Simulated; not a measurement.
# Pt3Mg3Er3, a composed functional: a self-consistent calculation at fixed positions

Program: an electronic-structure code (development build), plane waves with its own PAW datasets. The cell is a known structure type with other elements put in, then strained and with its atoms displaced. It was generated, and needn't be a real material.

## Input

Lengths are in Å, energies in eV and positions fractional. Keys for the starting density, mixing and convergence are left out.

```yaml
crystal:
  lattice:
    - [7.305981, -0.031099, -0.013203]
    - [-3.679923, 6.278432, -0.059155]
    - [-0.007256, -0.041728, 3.983605]
  atoms:
    - { symbol: Pt, position: [0.351302, 0.651881, 0.505258] }
    - { symbol: Pt, position: [0.641229, 0.293556, 0.459328] }
    - { symbol: Mg, position: [0.278334, 0.01727, 0.523268] }
    - { symbol: Mg, position: [0.763284, 0.755472, 0.512511] }
    - { symbol: Mg, position: [0.003496, 0.23447, 0.516293] }
    - { symbol: Pt, position: [0.035501, 0.002136, 0.026447] }
    - { symbol: Er, position: [0.580138, 0.995841, 0.024215] }
    - { symbol: Er, position: [0.428257, 0.438304, 0.031418] }
    - { symbol: Er, position: [0.982382, 0.597126, 0.042173] }
kpoints:
  mp_grid: { grid: [3, 3, 5], shift: [0.0, 0.0, 0.0] }
magnetization:
  spin_polarized: false
scf:
  occupations: { method: fermi_dirac }
  lower_state_search: standard
hamiltonian:
  pseudopotentials: { kind: paw }
  xc: { exchange: r2scan, correlation: pbe }
basis:
  ecutwfc: 500
```

## Result

- Free energy: -79674.3409 eV per cell, -8852.7045 eV per atom (its zero depends on the PAW datasets)
- Energy extrapolated to zero smearing: -79673.7752 eV per cell
- Valence electrons: 150
- k-points at the start of the run: 23
- Spin: not polarised

Electrons near each atom are the smooth valence density's integral over a sphere (radii in Å: Pt 1.40, Mg 1.40, Er 1.40). The spheres may overlap, only waves up to 11 Å⁻¹ are summed, and the values aren't ionic charges.

| Atom | Electrons |
|---|---|
| Pt 1 | 17.16 |
| Pt 2 | 17.22 |
| Mg 3 | 9.38 |
| Mg 4 | 9.17 |
| Mg 5 | 9.09 |
| Pt 6 | 17.17 |
| Er 7 | 20.09 |
| Er 8 | 20.11 |
| Er 9 | 20.01 |

Long-wave Fourier components of the smooth valence density, as its integral over the cell times exp(-iG·r), in electrons:

| h k l | d, Å | Re | Im |
|---|---|---|---|
| 1 -1 0 | 6.334 | -1.15 | -3.51 |
| 1 0 0 | 6.287 | -11.2 | -1.02 |
| 0 1 0 | 6.262 | -1.99 | 0.82 |
| 0 0 1 | 3.983 | 12.6 | -13.0 |
| 2 -1 0 | 3.653 | 14.3 | -25.3 |
| 1 -2 0 | 3.638 | 4.10 | 5.12 |
| 1 1 0 | 3.611 | 9.66 | 14.9 |
| 0 1 -1 | 3.393 | 4.51 | 1.66 |
| 1 0 -1 | 3.386 | 4.21 | -0.69 |
| 1 -1 1 | 3.383 | 0.79 | -2.91 |
| 1 -1 -1 | 3.361 | 9.27 | -7.57 |
| 1 0 1 | 3.344 | 10.1 | 1.61 |
| 0 1 1 | 3.329 | 0.83 | 8.78 |
| 2 -2 0 | 3.167 | 14.5 | 5.05 |

This state isn't known to be the ground state.
